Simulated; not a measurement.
# TlI5O, PBE: a self-consistent calculation at fixed positions

Program: an electronic-structure code (development build), plane waves with its own PAW datasets. The system is an isolated atom, molecule or cluster in a periodic box.

## Input

Lengths are in Å, energies in eV and positions fractional. Keys for the starting density, mixing and convergence are left out.

```yaml
crystal:
  lattice:
    - [12.851865, 0.0, 0.0]
    - [0.0, 12.786893, 0.0]
    - [0.0, 0.0, 13.876371]
  atoms:
    - { symbol: Tl, position: [0.489998302, 0.50618508, 0.503520723] }
    - { symbol: I, position: [0.420499326, 0.419281349, 0.330571651] }
    - { symbol: I, position: [0.62029351, 0.641262745, 0.390095632] }
    - { symbol: I, position: [0.557316027, 0.594073269, 0.669428349] }
    - { symbol: I, position: [0.356923659, 0.382294968, 0.601146188] }
    - { symbol: I, position: [0.643076341, 0.358737255, 0.509763988] }
    - { symbol: O, position: [0.390252295, 0.608675556, 0.49499732] }
kpoints:
  mp_grid: { grid: [1, 1, 1], shift: [0.0, 0.0, 0.0] }
magnetization:
  spin_polarized: false
scf:
  occupations: { method: fermi_dirac }
  lower_state_search: "off"
hamiltonian:
  pseudopotentials: { kind: paw }
  xc: pbe
basis:
  ecutwfc: 420
```

## Result

- Free energy: -49568.5611 eV per cell, -7081.2230 eV per atom (its zero depends on the PAW datasets)
- Energy extrapolated to zero smearing: -49568.2323 eV per cell
- Valence electrons: 104
- k-points at the start of the run: 1
- Spin: not polarised

Electrons near each atom are the smooth valence density's integral over a sphere (radii in Å: Tl 1.40, I 1.40, O 0.95). The spheres may overlap, only waves up to 11 Å⁻¹ are summed, and the values aren't ionic charges.

| Atom | Electrons |
|---|---|
| Tl 1 | 11.84 |
| I 2 | 14.99 |
| I 3 | 14.98 |
| I 4 | 15.02 |
| I 5 | 15.02 |
| I 6 | 15.01 |
| O 7 | 5.49 |

Long-wave Fourier components of the smooth valence density, as its integral over the cell times exp(-iG·r), in electrons:

| h k l | d, Å | Re | Im |
|---|---|---|---|
| 0 0 1 | 13.876 | -77.0 | 0.36 |
| 1 0 0 | 12.852 | -79.1 | 4.52 |
| 0 1 0 | 12.787 | -77.8 | -5.54 |
| 1 0 1 | 9.429 | 59.3 | -5.32 |
| 1 0 -1 | 9.429 | 55.5 | -5.25 |
| 0 1 1 | 9.403 | 57.5 | 5.93 |
| 0 1 -1 | 9.403 | 56.4 | 7.33 |
| 1 1 0 | 9.065 | 49.1 | 0.64 |
| 1 -1 0 | 9.065 | 72.2 | -0.42 |
| 1 1 1 | 7.589 | -35.9 | 0.83 |
| 1 1 -1 | 7.589 | -42.7 | -2.62 |
| 1 -1 1 | 7.589 | -50.3 | 1.96 |
| 1 -1 -1 | 7.589 | -45.7 | 4.04 |
| 0 0 2 | 6.938 | 23.2 | -1.57 |

This state isn't known to be the ground state.
